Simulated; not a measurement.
# LaCo2, PBE with spin-orbit coupling: a self-consistent calculation at fixed positions

Program: an electronic-structure code (development build), plane waves with its own PAW datasets. The cell is a known structure type with other elements put in, then strained and with its atoms displaced. It was generated, and needn't be a real material.

## Input

Lengths are in Å, energies in eV and positions fractional. Keys for the starting density, mixing and convergence are left out.

```yaml
crystal:
  lattice:
    - [2.141015, 3.675871, 0.020764]
    - [-2.130782, 3.669963, 0.017076]
    - [0.003241, 0.019203, 3.746926]
  atoms:
    - { symbol: La, position: [0.05705, 0.946923, 0.993833] }
    - { symbol: Co, position: [0.329357, 0.332045, 0.471907], spin: 3, spin_axis: [0.5033, 0.8641, 0.00488] }
    - { symbol: Co, position: [0.658748, 0.651706, 0.490773], spin: 3, spin_axis: [0.5033, 0.8641, 0.00488] }
kpoints:
  mp_grid: { grid: [5, 5, 5], shift: [0.5, 0.0, 0.0] }
magnetization:
  noncollinear: true
  spin_orbit: true
scf:
  occupations: { method: fermi_dirac }
hamiltonian:
  pseudopotentials: { kind: paw_fr }
  xc: pbe
basis:
  ecutwfc: 420
```

## Result

- Free energy: -16507.9578 eV per cell, -5502.6526 eV per atom (its zero depends on the PAW datasets)
- Energy extrapolated to zero smearing: -16507.8839 eV per cell
- Valence electrons: 45
- k-points at the start of the run: 125
- Spin: spinor wavefunctions
- Total spin moment of the cell: about (1.1, 1.8, 0.0) μB

Electrons near each atom are the smooth valence density's integral over a sphere (radii in Å: La 1.40, Co 1.39). The spheres may overlap, only waves up to 11 Å⁻¹ are summed, and the values aren't ionic charges. The spin moments are the program's own, under a smooth weight round each atom that overlaps its neighbours', so an atom can show some of a neighbour's spin and they needn't add up to the total.

| Atom | Electrons | Spin moment (x, y, z), μB |
|---|---|---|
| La 1 | 8.30 | -0.06, -0.10, 0.00 |
| Co 2 | 16.58 | 0.61, 1.06, 0.01 |
| Co 3 | 16.58 | 0.62, 1.06, 0.01 |

Long-wave Fourier components of the smooth valence density, as its integral over the cell times exp(-iG·r), in electrons:

| h k l | d, Å | Re | Im |
|---|---|---|---|
| 0 0 1 | 3.747 | -22.0 | -3.04 |
| 1 0 0 | 3.697 | -9.01 | -2.46 |
| 0 1 0 | 3.688 | -9.68 | 1.04 |
| 1 1 0 | 3.673 | -6.97 | -1.24 |
| 1 0 1 | 2.640 | 13.6 | 0.69 |
| 1 1 1 | 2.636 | 14.6 | 2.45 |
| 0 1 1 | 2.633 | 14.1 | 3.03 |
| 0 1 -1 | 2.624 | 16.6 | -0.02 |
| 1 0 -1 | 2.623 | 15.9 | -2.23 |
| 1 1 -1 | 2.609 | 12.3 | -0.46 |
| 1 -1 0 | 2.136 | 21.5 | -1.40 |
| 2 1 0 | 2.127 | 21.5 | 1.87 |
| 1 2 0 | 2.122 | 21.4 | 3.30 |
| 0 0 2 | 1.873 | 18.4 | 4.24 |

This state isn't known to be the ground state.
